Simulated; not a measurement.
# Se2ErCs, r2SCAN: a self-consistent calculation at fixed positions

Program: an electronic-structure code (development build), plane waves with its own PAW datasets. The cell is a known structure type with other elements put in, at an estimated volume. It was generated, and needn't be a real material.

## Input

Lengths are in Å, energies in eV and positions fractional. Keys for the starting density, mixing and convergence are left out.

```yaml
crystal:
  lattice:
    - [4.241608, 0.0, 0.0]
    - [-2.120804, 3.673344, 0.0]
    - [0.0, -2.448893, 8.024216]
  atoms:
    - { symbol: Se, position: [0.2322, 0.4644, 0.6966] }
    - { symbol: Se, position: [0.7678, 0.5356, 0.3034] }
    - { symbol: Er, position: [0.5, 0.0, 0.5] }
    - { symbol: Cs, position: [0.0, 0.0, 0.0] }
kpoints:
  mp_grid: { grid: [5, 5, 3], shift: [0.0, 0.0, 0.0] }
magnetization:
  spin_polarized: false
scf:
  occupations: { method: gaussian, width: 0.1512 }
  lower_state_search: standard
hamiltonian:
  pseudopotentials: { kind: paw }
  xc: r2scan
basis:
  ecutwfc: 500
```

## Result

- Free energy: -28745.9480 eV per cell, -7186.4870 eV per atom (its zero depends on the PAW datasets)
- Energy extrapolated to zero smearing: -28745.8471 eV per cell
- Valence electrons: 63
- k-points at the start of the run: 24
- Spin: not polarised

Electrons near each atom are the smooth valence density's integral over a sphere (radii in Å: Se 1.40, Er 1.40, Cs 1.40). The spheres may overlap, only waves up to 11 Å⁻¹ are summed, and the values aren't ionic charges.

| Atom | Electrons |
|---|---|
| Se 1 | 15.12 |
| Se 2 | 15.12 |
| Er 3 | 19.80 |
| Cs 4 | 6.69 |

Long-wave Fourier components of the smooth valence density, as the integral over the cell of the density times exp(-iG·r), in electrons:

| h k l | d, Å | Re | Im |
|---|---|---|---|
| 0 0 1 | 8.024 | -22.9 | 0.00 |
| 0 0 2 | 4.012 | 1.37 | 0.00 |
| 1 0 0 | 3.631 | -9.19 | 0.00 |
| 1 -1 0 | 3.631 | -9.19 | 0.00 |
| 0 1 -1 | 3.631 | -9.17 | 0.00 |
| 1 0 -1 | 3.513 | -3.72 | 0.00 |
| 1 -1 1 | 3.513 | -3.72 | 0.00 |
| 0 1 0 | 3.513 | -3.70 | 0.00 |
| 1 0 1 | 3.135 | 38.5 | 0.00 |
| 1 -1 -1 | 3.135 | 38.5 | 0.00 |
| 0 1 -2 | 3.135 | 38.5 | 0.00 |
| 0 0 3 | 2.675 | 5.83 | 0.00 |
| 0 1 -3 | 2.510 | -24.4 | 0.00 |
| 1 0 2 | 2.510 | -24.3 | 0.00 |

This state isn't known to be the ground state. Spin polarisation was switched off, and a magnetic state may lie much lower.
